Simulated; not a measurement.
# NiNaO2, a composed functional: a self-consistent calculation at fixed positions

Program: an electronic-structure code (development build), plane waves with its own PAW datasets. The cell is a known structure type with other elements put in, then strained and with its atoms displaced. It was generated, and needn't be a real material.

## Input

Lengths are in Å, energies in eV and positions fractional. Keys for the starting density, mixing and convergence are left out.

```yaml
crystal:
  lattice:
    - [1.468034, 2.47547, 0.028034]
    - [-1.475646, 2.479865, -0.009988]
    - [0.071789, -1.632799, 5.384987]
  atoms:
    - { symbol: Ni, position: [0.429937, 0.564412, 0.487532], spin: 2.0 }
    - { symbol: Na, position: [0.986725, 0.976641, 0.989929] }
    - { symbol: O, position: [0.168779, 0.366542, 0.715951] }
    - { symbol: O, position: [0.767698, 0.742636, 0.294069] }
kpoints:
  mp_grid: { grid: [7, 7, 4], shift: [0, 0, 0] }
magnetization:
  spin_polarized: true
scf:
  occupations: { method: fermi_dirac, width: 0.0234 }
hamiltonian:
  pseudopotentials: { kind: paw }
  xc:
    exchange: pbe
    correlation: pbe
    exx: { coeff: 0.26, omega: 0.221 }
basis:
  ecutwfc: 420
```

## Result

- Free energy: -8458.2350 eV per cell, -2114.5588 eV per atom (its zero depends on the PAW datasets)
- Energy extrapolated to zero smearing: -8458.2350 eV per cell
- Valence electrons: 39
- k-points at the start of the run: 99
- Spin: collinear
- Total spin moment of the cell: about 1.0 μB

Electrons near each atom are the smooth valence density's integral over a sphere (radii in Å: Ni 1.38, Na 1.40, O 0.95). The spheres may overlap, only waves up to 11 Å⁻¹ are summed, and the values aren't ionic charges. The spin moments are the program's own, from other spheres that don't overlap.

| Atom | Electrons | Spin moment, μB |
|---|---|---|
| Ni 1 | 18.04 | 0.93 |
| Na 2 | 8.81 | 0.00 |
| O 3 | 5.68 | 0.01 |
| O 4 | 5.73 | 0.03 |

Long-wave Fourier components of the smooth valence density, as its integral over the cell times exp(-iG·r), in electrons:

| h k l | d, Å | Re | Im |
|---|---|---|---|
| 0 0 1 | 5.390 | -10.8 | -0.64 |
| 0 0 2 | 2.695 | 11.4 | 3.25 |
| 1 0 0 | 2.506 | -2.53 | -4.19 |
| 0 1 0 | 2.496 | -7.87 | 6.68 |
| 1 1 -1 | 2.446 | -3.58 | 1.25 |
| 0 1 -1 | 2.431 | 10.8 | -3.17 |
| 1 0 -1 | 2.394 | 9.81 | 2.62 |
| 1 1 0 | 2.374 | 10.3 | 2.86 |
| 1 0 1 | 2.168 | 20.9 | 7.30 |
| 0 1 1 | 2.129 | 21.8 | -4.69 |
| 1 1 -2 | 2.106 | 21.8 | -1.19 |
| 0 1 -2 | 2.013 | 0.97 | 4.43 |
| 1 1 1 | 1.974 | -4.27 | 0.19 |
| 1 0 -2 | 1.967 | -3.65 | -2.85 |

This state isn't known to be the ground state.
